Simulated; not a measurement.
# Lu4Na4O14, a composed functional: a self-consistent calculation at fixed positions

Program: an electronic-structure code (development build), plane waves with its own PAW datasets. The cell is disordered. It was generated, and needn't be a real material.

## Input

Lengths are in Å, energies in eV and positions fractional. Keys for the starting density, mixing and convergence are left out.

```yaml
crystal:
  lattice:
    - [8.116948, -0.594241, 0.234222]
    - [-0.849806, 7.060931, 0.230119]
    - [0.73971, 0.350954, 5.636776]
  atoms:
    - { symbol: Lu, position: [0.22961, 0.84497, 0.589986] }
    - { symbol: Lu, position: [0.631593, 0.057269, 0.632588] }
    - { symbol: Lu, position: [0.561801, 0.552927, 0.559276] }
    - { symbol: Lu, position: [0.714813, 0.372736, 0.014143] }
    - { symbol: Na, position: [0.086654, 0.946272, 0.114014] }
    - { symbol: Na, position: [0.542983, 0.887967, 0.16925] }
    - { symbol: Na, position: [0.33641, 0.252689, 0.293533] }
    - { symbol: Na, position: [0.980165, 0.328077, 0.404475] }
    - { symbol: O, position: [0.917257, 0.051667, 0.787193] }
    - { symbol: O, position: [0.851403, 0.720336, 0.028587] }
    - { symbol: O, position: [0.840211, 0.088076, 0.157445] }
    - { symbol: O, position: [0.991589, 0.552045, 0.695871] }
    - { symbol: O, position: [0.144551, 0.149676, 0.724196] }
    - { symbol: O, position: [0.936196, 0.965708, 0.504747] }
    - { symbol: O, position: [0.011069, 0.23814, 0.9435] }
    - { symbol: O, position: [0.878481, 0.723975, 0.400255] }
    - { symbol: O, position: [0.321009, 0.608233, 0.865826] }
    - { symbol: O, position: [0.261835, 0.714501, 0.158892] }
    - { symbol: O, position: [0.175535, 0.417236, 0.039043] }
    - { symbol: O, position: [0.429094, 0.570051, 0.100291] }
    - { symbol: O, position: [0.910261, 0.763457, 0.715787] }
    - { symbol: O, position: [0.350696, 0.093097, 0.863284] }
kpoints:
  mp_grid: { grid: [3, 3, 3], shift: [0.5, 0.0, 0.0] }
magnetization:
  spin_polarized: false
scf:
  occupations: { method: gaussian, width: 0.1523 }
  lower_state_search: "off"
hamiltonian:
  pseudopotentials: { kind: paw }
  xc: { exchange: { slater: 0.15, pbe: 0.85 }, correlation: lyp }
basis:
  ecutwfc: 420
```

## Result

- Free energy: -72499.9679 eV per cell, -3295.4531 eV per atom (its zero depends on the PAW datasets)
- Energy extrapolated to zero smearing: -72499.8671 eV per cell
- Valence electrons: 220
- k-points at the start of the run: 14
- Spin: not polarised

Electrons near each atom are the smooth valence density's integral over a sphere (radii in Å: Lu 1.40, Na 1.40, O 0.95). The spheres may overlap, only waves up to 11 Å⁻¹ are summed, and the values aren't ionic charges.

| Atom | Electrons |
|---|---|
| Lu 1 | 22.65 |
| Lu 2 | 22.73 |
| Lu 3 | 22.67 |
| Lu 4 | 22.68 |
| Na 5 | 8.48 |
| Na 6 | 8.44 |
| Na 7 | 8.38 |
| Na 8 | 8.33 |
| O 9 | 5.42 |
| O 10 | 5.38 |
| O 11 | 5.43 |
| O 12 | 5.42 |
| O 13 | 5.39 |
| O 14 | 5.44 |
| O 15 | 5.35 |
| O 16 | 5.36 |
| O 17 | 5.42 |
| O 18 | 5.39 |
| O 19 | 5.34 |
| O 20 | 5.40 |
| O 21 | 5.38 |
| O 22 | 5.42 |

Long-wave Fourier components of the smooth valence density, as its integral over the cell times exp(-iG·r), in electrons:

| h k l | d, Å | Re | Im |
|---|---|---|---|
| 1 0 0 | 7.874 | -4.26 | 10.9 |
| 0 1 0 | 6.943 | 8.37 | 4.92 |
| 1 -1 0 | 5.836 | -5.97 | -8.96 |
| 0 0 1 | 5.594 | -9.22 | 22.7 |
| 1 0 1 | 4.983 | 8.45 | 3.75 |
| 1 1 0 | 4.746 | 37.4 | -10.7 |
| 0 1 1 | 4.611 | -21.7 | -11.2 |
| 1 0 -1 | 4.230 | 13.0 | 6.93 |
| 0 1 -1 | 4.139 | -11.1 | -35.6 |
| 1 -1 1 | 4.111 | 3.01 | -8.93 |
| 1 1 1 | 3.988 | -1.21 | 1.45 |
| 1 -1 -1 | 3.970 | -11.3 | 11.7 |
| 2 0 0 | 3.937 | -6.87 | -17.3 |
| 2 -1 0 | 3.773 | 4.41 | -5.35 |

This state isn't known to be the ground state.
